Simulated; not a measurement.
# F7Li2OPd2, revPBE: a self-consistent calculation at fixed positions

Program: an electronic-structure code (development build), plane waves with its own PAW datasets. The cell is a crystal's, with a point defect. It was generated, and needn't be a real material.

## Input

Lengths are in Å, energies in eV and positions fractional. Keys for the starting density, mixing and convergence are left out.

```yaml
crystal:
  lattice:
    - [0.017406, 5.176024, 0.081636]
    - [5.342683, -2.569992, -0.143344]
    - [2.339549, -0.066257, -4.805332]
  atoms:
    - { symbol: F, position: [0.191044, 0.218575, 0.837676] }
    - { symbol: F, position: [0.975023, 0.788386, 0.664109] }
    - { symbol: F, position: [0.806593, 0.783679, 0.174456] }
    - { symbol: F, position: [0.017183, 0.215608, 0.335481] }
    - { symbol: Li, position: [0.992221, 0.004576, 0.755869] }
    - { symbol: Li, position: [0.001325, 0.99686, 0.248385] }
    - { symbol: F, position: [0.442531, 0.791532, 0.536597] }
    - { symbol: O, position: [0.663568, 0.215528, 0.95472] }
    - { symbol: F, position: [0.544792, 0.207105, 0.467277] }
    - { symbol: F, position: [0.342894, 0.792845, 0.043176] }
    - { symbol: Pd, position: [0.492676, 0.504064, 0.488994] }
    - { symbol: Pd, position: [0.000357, 0.501583, 0.99492] }
kpoints:
  mp_grid: { grid: [4, 4, 4], shift: [0.5, 0.5, 0.5] }
magnetization:
  spin_polarized: false
scf:
  occupations: { method: fermi_dirac, width: 0.1293 }
  lower_state_search: "off"
hamiltonian:
  pseudopotentials: { kind: paw }
  xc: revpbe
total_charge: 2
basis:
  ecutwfc: 420
```

## Result

- Free energy: -20606.4133 eV per cell, -1717.2011 eV per atom (its zero depends on the PAW datasets)
- Energy extrapolated to zero smearing: -20606.1085 eV per cell
- Valence electrons: 95
- k-points at the start of the run: 32
- Spin: not polarised

Electrons near each atom are the smooth valence density's integral over a sphere (radii in Å: F 0.96, Li 1.40, O 0.95, Pd 1.40). The spheres may overlap, only waves up to 11 Å⁻¹ are summed, and the values aren't ionic charges.

| Atom | Electrons |
|---|---|
| F 1 | 6.70 |
| F 2 | 6.72 |
| F 3 | 6.74 |
| F 4 | 6.72 |
| Li 5 | 6.87 |
| Li 6 | 7.20 |
| F 7 | 6.51 |
| O 8 | 5.19 |
| F 9 | 6.51 |
| F 10 | 6.52 |
| Pd 11 | 17.21 |
| Pd 12 | 17.32 |

Long-wave Fourier components of the smooth valence density, as its integral over the cell times exp(-iG·r), in electrons:

| h k l | d, Å | Re | Im |
|---|---|---|---|
| 0 1 0 | 4.766 | -12.8 | 1.47 |
| 0 0 1 | 4.758 | -1.43 | -0.86 |
| 1 0 0 | 4.586 | 3.54 | -1.55 |
| 0 1 1 | 4.561 | 0.06 | 0.79 |
| 1 -1 0 | 4.510 | 3.62 | 1.40 |
| 1 -1 -1 | 3.760 | -32.3 | 0.73 |
| 1 0 1 | 3.671 | 33.7 | 0.97 |
| 1 0 -1 | 3.026 | 18.2 | -1.58 |
| 1 -1 1 | 2.936 | -15.9 | -1.19 |
| 1 -2 -1 | 2.884 | 24.3 | 1.53 |
| 1 1 1 | 2.881 | -24.8 | -2.57 |
| 0 1 -1 | 2.791 | -1.15 | 0.23 |
| 1 1 0 | 2.732 | 2.68 | -0.77 |
| 1 -2 0 | 2.684 | 2.90 | 0.23 |

This state isn't known to be the ground state.
